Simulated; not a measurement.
# Sn4Ir2, a composed functional: a self-consistent calculation at fixed positions

Program: an electronic-structure code (development build), plane waves with its own PAW datasets. The cell is a known structure type with other elements put in, at an estimated volume. It was generated, and needn't be a real material.

## Input

Lengths are in Å, energies in eV and positions fractional. Keys for the starting density, mixing and convergence are left out.

```yaml
crystal:
  lattice:
    - [-3.27206005, 3.27206005, 2.887172]
    - [3.27206005, -3.27206005, 2.887172]
    - [3.27206005, 3.27206005, -2.887172]
  atoms:
    - { symbol: Sn, position: [0.6605, 0.1605, 0.821] }
    - { symbol: Sn, position: [0.1605, 0.3395, 0.5] }
    - { symbol: Sn, position: [0.3395, 0.8395, 0.179] }
    - { symbol: Sn, position: [0.8395, 0.6605, 0.5] }
    - { symbol: Ir, position: [0.25, 0.25, 0.0] }
    - { symbol: Ir, position: [0.75, 0.75, 0.0] }
kpoints:
  mp_grid: { grid: [4, 4, 4], shift: [0.0, 0.0, 0.0] }
magnetization:
  spin_polarized: false
scf:
  occupations: { method: fermi_dirac }
  lower_state_search: "off"
hamiltonian:
  pseudopotentials: { kind: paw }
  xc: { exchange: { b88: 0.76, slater: 0.24 }, correlation: pbesol }
basis:
  ecutwfc: 420
```

## Result

- Free energy: -47791.1222 eV per cell, -7965.1870 eV per atom (its zero depends on the PAW datasets)
- Energy extrapolated to zero smearing: -47791.0833 eV per cell
- Valence electrons: 90
- k-points at the start of the run: 13
- Spin: not polarised

Electrons near each atom are the smooth valence density's integral over a sphere (radii in Å: Sn 1.40, Ir 1.40). The spheres may overlap, only waves up to 11 Å⁻¹ are summed, and the values aren't ionic charges.

| Atom | Electrons |
|---|---|
| Sn 1 | 12.28 |
| Sn 2 | 12.28 |
| Sn 3 | 12.28 |
| Sn 4 | 12.28 |
| Ir 5 | 15.99 |
| Ir 6 | 15.99 |

Long-wave Fourier components of the smooth valence density, as the integral over the cell of the density times exp(-iG·r), in electrons:

| h k l | d, Å | Re | Im |
|---|---|---|---|
| 0 0 1 | 4.627 | 14.6 | 0.00 |
| 1 -1 0 | 4.627 | 14.6 | 0.00 |
| 1 -1 1 | 3.272 | 6.61 | 0.00 |
| 1 -1 -1 | 3.272 | 6.61 | 0.00 |
| 1 1 -1 | 2.887 | 12.2 | 0.00 |
| 0 1 -2 | 2.611 | -21.8 | 0.00 |
| 1 0 1 | 2.611 | -21.8 | 0.00 |
| 1 0 -2 | 2.611 | 21.8 | 0.00 |
| 2 -1 -1 | 2.611 | -21.8 | 0.00 |
| 0 1 1 | 2.611 | 21.8 | 0.00 |
| 1 -2 0 | 2.611 | -21.8 | 0.00 |
| 1 -2 1 | 2.611 | 21.8 | 0.00 |
| 2 -1 0 | 2.611 | 21.8 | 0.00 |
| 0 2 -1 | 2.450 | -23.4 | 0.00 |

This state isn't known to be the ground state.
